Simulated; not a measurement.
# N6K2Na4B2, a composed functional: a self-consistent calculation at fixed positions

Program: an electronic-structure code (development build), plane waves with its own PAW datasets. The cell is a known structure type with other elements put in, at an estimated volume. It was generated, and needn't be a real material.

## Input

Lengths are in Å, energies in eV and positions fractional. Keys for the starting density, mixing and convergence are left out.

```yaml
crystal:
  lattice:
    - [5.969805, 0.0, 0.0]
    - [0.0, 5.528859, 0.0]
    - [0.0, 0.0, 5.401345]
  atoms:
    - { symbol: "N", position: [0.25, 0.9589, 0.6551] }
    - { symbol: "N", position: [0.25, 0.5411, 0.6551] }
    - { symbol: "N", position: [0.75, 0.0411, 0.3449] }
    - { symbol: "N", position: [0.75, 0.4589, 0.3449] }
    - { symbol: K, position: [0.75, 0.75, 0.887] }
    - { symbol: K, position: [0.25, 0.25, 0.113] }
    - { symbol: "N", position: [0.25, 0.75, 0.034] }
    - { symbol: "N", position: [0.75, 0.25, 0.966] }
    - { symbol: Na, position: [0.4818, 0.75, 0.3632] }
    - { symbol: Na, position: [0.0182, 0.75, 0.3632] }
    - { symbol: Na, position: [0.9818, 0.25, 0.6368] }
    - { symbol: Na, position: [0.5182, 0.25, 0.6368] }
    - { symbol: B, position: [0.25, 0.75, 0.787] }
    - { symbol: B, position: [0.75, 0.25, 0.213] }
kpoints:
  mp_grid: { grid: [3, 3, 4], shift: [0.0, 0.5, 0.0] }
magnetization:
  spin_polarized: false
scf:
  occupations: { method: gaussian, width: 0.0374 }
  lower_state_search: "off"
hamiltonian:
  pseudopotentials: { kind: paw }
  xc:
    exchange: { pbe: { weight: 1.0, kappa: 0.9, mu: 0.2569 } }
    correlation: lyp
basis:
  ecutwfc: 420
```

## Result

- Free energy: -11703.9768 eV per cell, -835.9983 eV per atom (its zero depends on the PAW datasets)
- Energy extrapolated to zero smearing: -11703.9664 eV per cell
- Valence electrons: 90
- k-points at the start of the run: 12
- Spin: not polarised

Electrons near each atom are the smooth valence density's integral over a sphere (radii in Å: N 1.02, K 1.40, Na 1.40, B 1.15). The spheres may overlap, only waves up to 11 Å⁻¹ are summed, and the values aren't ionic charges.

| Atom | Electrons |
|---|---|
| N 1 | 4.97 |
| N 2 | 4.97 |
| N 3 | 4.97 |
| N 4 | 4.97 |
| K 5 | 7.89 |
| K 6 | 7.89 |
| N 7 | 4.99 |
| N 8 | 4.99 |
| Na 9 | 8.68 |
| Na 10 | 8.68 |
| Na 11 | 8.68 |
| Na 12 | 8.68 |
| B 13 | 5.55 |
| B 14 | 5.55 |

Long-wave Fourier components of the smooth valence density, as its integral over the cell times exp(-iG·r), in electrons:

| h k l | d, Å | Re | Im |
|---|---|---|---|
| 0 0 1 | 5.401 | -10.2 | 0.00 |
| 1 1 0 | 4.056 | 7.21 | 0.00 |
| 1 -1 0 | 4.056 | -7.21 | 0.00 |
| 1 0 1 | 4.005 | 4.88 | 0.00 |
| 1 0 -1 | 4.005 | -4.88 | 0.00 |
| 0 1 1 | 3.864 | 9.25 | 0.00 |
| 0 1 -1 | 3.864 | -9.25 | 0.00 |
| 1 1 1 | 3.244 | -4.32 | 0.00 |
| 1 1 -1 | 3.244 | -4.32 | 0.00 |
| 1 -1 1 | 3.244 | 4.32 | 0.00 |
| 1 -1 -1 | 3.244 | 4.32 | 0.00 |
| 2 0 0 | 2.985 | -7.40 | 0.00 |
| 0 2 0 | 2.764 | -32.7 | 0.00 |
| 0 0 2 | 2.701 | -3.25 | 0.00 |

This state isn't known to be the ground state.
